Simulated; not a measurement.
# Sn5Cl6S2, a composed functional: a self-consistent calculation at fixed positions

Program: an electronic-structure code (development build), plane waves with its own PAW datasets. The cell is a known structure type with other elements put in, then strained and with its atoms displaced. It was generated, and needn't be a real material.

## Input

Lengths are in Å, energies in eV and positions fractional. Keys for the starting density, mixing and convergence are left out.

```yaml
crystal:
  lattice:
    - [0.030833, 4.02094, -0.0175]
    - [6.518318, -1.960652, -0.005792]
    - [1.884184, 0.070975, -13.10857]
  atoms:
    - { symbol: Sn, position: [0.021258, 0.03047, 0.991368] }
    - { symbol: Cl, position: [0.340642, 0.734259, 0.941302] }
    - { symbol: Cl, position: [0.692859, 0.297597, 0.066298] }
    - { symbol: Cl, position: [0.137787, 0.209196, 0.803702] }
    - { symbol: Cl, position: [0.86607, 0.78275, 0.200413] }
    - { symbol: Sn, position: [0.117961, 0.251318, 0.519373] }
    - { symbol: Sn, position: [0.853436, 0.709452, 0.478057] }
    - { symbol: Sn, position: [0.260105, 0.460144, 0.240573] }
    - { symbol: Sn, position: [0.855188, 0.570346, 0.774115] }
    - { symbol: S, position: [0.292489, 0.54205, 0.412551] }
    - { symbol: S, position: [0.661319, 0.444678, 0.588972] }
    - { symbol: Cl, position: [0.442835, 0.869948, 0.630246] }
    - { symbol: Cl, position: [0.608579, 0.159989, 0.356954] }
kpoints:
  mp_grid: { grid: [5, 3, 2], shift: [0.5, 0.5, 0.5] }
magnetization:
  spin_polarized: false
scf:
  occupations: { method: fermi_dirac, width: 0.0171 }
  lower_state_search: "off"
hamiltonian:
  pseudopotentials: { kind: paw }
  xc: { exchange: r2scan, correlation: pbe }
basis:
  ecutwfc: 500
```

## Result

- Free energy: -38512.3937 eV per cell, -2962.4918 eV per atom (its zero depends on the PAW datasets)
- Energy extrapolated to zero smearing: -38512.3937 eV per cell
- Valence electrons: 124
- k-points at the start of the run: 15
- Spin: not polarised

Electrons near each atom are the smooth valence density's integral over a sphere (radii in Å: Sn 1.40, Cl 1.28, S 1.32). The spheres may overlap, only waves up to 11 Å⁻¹ are summed, and the values aren't ionic charges.

| Atom | Electrons |
|---|---|
| Sn 1 | 11.89 |
| Cl 2 | 6.20 |
| Cl 3 | 6.19 |
| Cl 4 | 6.22 |
| Cl 5 | 6.20 |
| Sn 6 | 12.36 |
| Sn 7 | 12.54 |
| Sn 8 | 11.98 |
| Sn 9 | 11.80 |
| S 10 | 5.85 |
| S 11 | 5.78 |
| Cl 12 | 6.18 |
| Cl 13 | 6.20 |

Long-wave Fourier components of the smooth valence density, as its integral over the cell times exp(-iG·r), in electrons:

| h k l | d, Å | Re | Im |
|---|---|---|---|
| 0 0 1 | 13.104 | -12.3 | -0.36 |
| 0 0 2 | 6.552 | 13.7 | 3.36 |
| 0 1 0 | 6.465 | -15.4 | -1.28 |
| 0 1 1 | 6.161 | 10.3 | 2.63 |
| 0 1 -1 | 5.492 | 17.1 | -3.64 |
| 0 1 2 | 4.975 | 17.4 | -4.36 |
| 0 0 3 | 4.368 | -10.6 | 3.20 |
| 0 1 -2 | 4.302 | 20.5 | -2.04 |
| 0 1 3 | 3.889 | 17.2 | 0.04 |
| 1 0 0 | 3.854 | 18.9 | -0.82 |
| 1 -1 0 | 3.824 | 16.0 | 0.29 |
| 1 0 1 | 3.750 | -2.29 | 3.64 |
| 1 -1 -1 | 3.705 | -13.3 | 3.00 |
| 1 0 -1 | 3.647 | 8.24 | -7.43 |

This state isn't known to be the ground state.
